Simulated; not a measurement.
# Ru2Si2Gd2, LDA +U: a self-consistent calculation at fixed positions

Program: an electronic-structure code (development build), plane waves with its own PAW datasets. The cell matches entry 1536480 of the Crystallography Open Database, at 1.015 times its volume per atom.

## Input

Lengths are in Å, energies in eV and positions fractional. Keys for the starting density, mixing and convergence are left out.

```yaml
crystal:
  lattice:
    - [4.194096, 0.0, 0.0]
    - [0.0, 4.194096, 0.0]
    - [0.0, 0.0, 6.619295]
  atoms:
    - { symbol: Ru, position: [0.75, 0.25, 0.0] }
    - { symbol: Ru, position: [0.25, 0.75, 0.0] }
    - { symbol: Si, position: [0.25, 0.25, 0.175] }
    - { symbol: Si, position: [0.75, 0.75, 0.825] }
    - { symbol: Gd, position: [0.25, 0.25, 0.679] }
    - { symbol: Gd, position: [0.75, 0.75, 0.321] }
kpoints:
  mp_grid: { grid: [4, 4, 3], shift: [0.0, 0.0, 0.0] }
magnetization:
  spin_polarized: false
scf:
  occupations: { method: fermi_dirac, width: 0.0109 }
hamiltonian:
  pseudopotentials: { kind: paw }
  xc: lda
  hubbard:
    projectors: all-electron-ortho-atomic
    sites: [{ species: Gd, l: f, u_eff: 6.34 }]
basis:
  ecutwfc: 420
```

## Result

- Free energy: -30974.3205 eV per cell, -5162.3867 eV per atom (its zero depends on the PAW datasets)
- Energy extrapolated to zero smearing: -30974.3188 eV per cell
- Valence electrons: 76
- k-points at the start of the run: 26 (the crystal's symmetry wasn't imposed)
- Spin: not polarised

Electrons near each atom are the smooth valence density's integral over a sphere (radii in Å: Ru 1.40, Si 1.40, Gd 1.40). The spheres may overlap, only waves up to 11 Å⁻¹ are summed, and the values aren't ionic charges.

| Atom | Electrons |
|---|---|
| Ru 1 | 15.54 |
| Ru 2 | 15.54 |
| Si 3 | 3.87 |
| Si 4 | 3.87 |
| Gd 5 | 16.04 |
| Gd 6 | 16.04 |

Eigenvalues of the Hubbard occupation matrices (for one spin):

- Gd 5 4f: 0.00 0.00 0.00 0.98 0.98 0.98 0.98
- Gd 6 4f: 0.00 0.00 0.00 0.98 0.98 0.98 0.98

Long-wave Fourier components of the smooth valence density, as its integral over the cell times exp(-iG·r), in electrons:

| h k l | d, Å | Re | Im |
|---|---|---|---|
| 0 0 1 | 6.619 | 18.0 | 0.00 |
| 0 1 1 | 3.543 | 18.9 | 0.00 |
| 0 1 -1 | 3.543 | -18.9 | 0.00 |
| 1 0 1 | 3.543 | 18.9 | 0.00 |
| 1 0 -1 | 3.543 | -18.9 | 0.00 |
| 0 0 2 | 3.310 | 4.77 | 0.00 |
| 1 1 0 | 2.966 | -4.15 | 0.00 |
| 1 -1 0 | 2.966 | 4.13 | 0.00 |
| 1 1 1 | 2.706 | 25.2 | 0.00 |
| 1 1 -1 | 2.706 | 25.2 | 0.00 |
| 1 -1 1 | 2.706 | -25.2 | 0.00 |
| 1 -1 -1 | 2.706 | -25.2 | 0.00 |
| 0 1 2 | 2.598 | -15.5 | 0.00 |
| 0 1 -2 | 2.598 | 15.5 | 0.00 |

This state isn't known to be the ground state.
